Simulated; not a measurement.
# K2F12Rh2Rb4, r2SCAN: a self-consistent calculation at fixed positions

Program: an electronic-structure code (development build), plane waves with its own PAW datasets. The cell is disordered. It was generated, and needn't be a real material.

## Input

Lengths are in Å, energies in eV and positions fractional. Keys for the starting density, mixing and convergence are left out.

```yaml
crystal:
  lattice:
    - [6.531124, -0.443037, -0.29752]
    - [0.507065, 7.175348, -0.004218]
    - [0.404088, -0.359799, 7.60425]
  atoms:
    - { symbol: K, position: [0.969502, 0.540702, 0.57334] }
    - { symbol: K, position: [0.311958, 0.831565, 0.790177] }
    - { symbol: F, position: [0.669664, 0.746455, 0.678744] }
    - { symbol: F, position: [0.524429, 0.119459, 0.758802] }
    - { symbol: F, position: [0.324678, 0.199562, 0.431916] }
    - { symbol: F, position: [0.908134, 0.688421, 0.23321] }
    - { symbol: F, position: [0.180071, 0.166973, 0.814222] }
    - { symbol: F, position: [0.610537, 0.325727, 0.644096] }
    - { symbol: F, position: [0.814918, 0.897105, 0.288214] }
    - { symbol: F, position: [0.290847, 0.115614, 0.999236] }
    - { symbol: F, position: [0.697313, 0.923318, 0.923113] }
    - { symbol: F, position: [0.640161, 0.252177, 0.409755] }
    - { symbol: F, position: [0.079777, 0.830086, 0.331855] }
    - { symbol: F, position: [0.212334, 0.270126, 0.618838] }
    - { symbol: Rh, position: [0.364925, 0.972072, 0.236549] }
    - { symbol: Rh, position: [0.006121, 0.972863, 0.068779] }
    - { symbol: Rb, position: [0.146758, 0.461745, 0.037347] }
    - { symbol: Rb, position: [0.473521, 0.590734, 0.405122] }
    - { symbol: Rb, position: [0.882214, 0.049377, 0.604965] }
    - { symbol: Rb, position: [0.650846, 0.266105, 0.060785] }
kpoints:
  mp_grid: { grid: [3, 3, 3], shift: [0.0, 0.5, 0.0] }
magnetization:
  spin_polarized: false
scf:
  occupations: { method: fermi_dirac }
  lower_state_search: "off"
hamiltonian:
  pseudopotentials: { kind: paw }
  xc: r2scan
total_charge: 2
basis:
  ecutwfc: 500
```

## Result

- Free energy: -38737.0876 eV per cell, -1936.8544 eV per atom (its zero depends on the PAW datasets)
- Energy extrapolated to zero smearing: -38736.7951 eV per cell
- Valence electrons: 170
- k-points at the start of the run: 14
- Spin: not polarised

Electrons near each atom are the smooth valence density's integral over a sphere (radii in Å: K 1.40, F 0.96, Rh 1.40, Rb 1.40). The spheres may overlap, only waves up to 11 Å⁻¹ are summed, and the values aren't ionic charges.

| Atom | Electrons |
|---|---|
| K 1 | 7.82 |
| K 2 | 7.86 |
| F 3 | 6.66 |
| F 4 | 6.54 |
| F 5 | 6.59 |
| F 6 | 6.67 |
| F 7 | 6.64 |
| F 8 | 6.50 |
| F 9 | 6.64 |
| F 10 | 6.70 |
| F 11 | 6.57 |
| F 12 | 6.59 |
| F 13 | 6.68 |
| F 14 | 6.59 |
| Rh 15 | 15.71 |
| Rh 16 | 15.74 |
| Rb 17 | 7.45 |
| Rb 18 | 7.46 |
| Rb 19 | 7.52 |
| Rb 20 | 7.49 |

Long-wave Fourier components of the smooth valence density, as its integral over the cell times exp(-iG·r), in electrons:

| h k l | d, Å | Re | Im |
|---|---|---|---|
| 0 0 1 | 7.616 | -0.16 | -8.30 |
| 0 1 0 | 7.186 | 43.0 | -8.09 |
| 1 0 0 | 6.553 | 0.25 | -8.82 |
| 0 1 -1 | 5.345 | 6.11 | 12.2 |
| 0 1 1 | 5.116 | 39.6 | -6.53 |
| 1 0 1 | 4.994 | 7.18 | -18.1 |
| 1 0 -1 | 4.941 | 14.4 | 0.38 |
| 1 1 0 | 4.850 | -10.1 | 9.82 |
| 1 -1 0 | 4.834 | 12.2 | -26.5 |
| 1 -1 1 | 4.152 | -18.1 | 3.95 |
| 1 1 -1 | 4.131 | -6.48 | 7.71 |
| 1 1 1 | 4.051 | 8.10 | -12.8 |
| 1 -1 -1 | 4.013 | 20.0 | 1.82 |
| 0 0 2 | 3.808 | -7.22 | -9.80 |

This state isn't known to be the ground state.
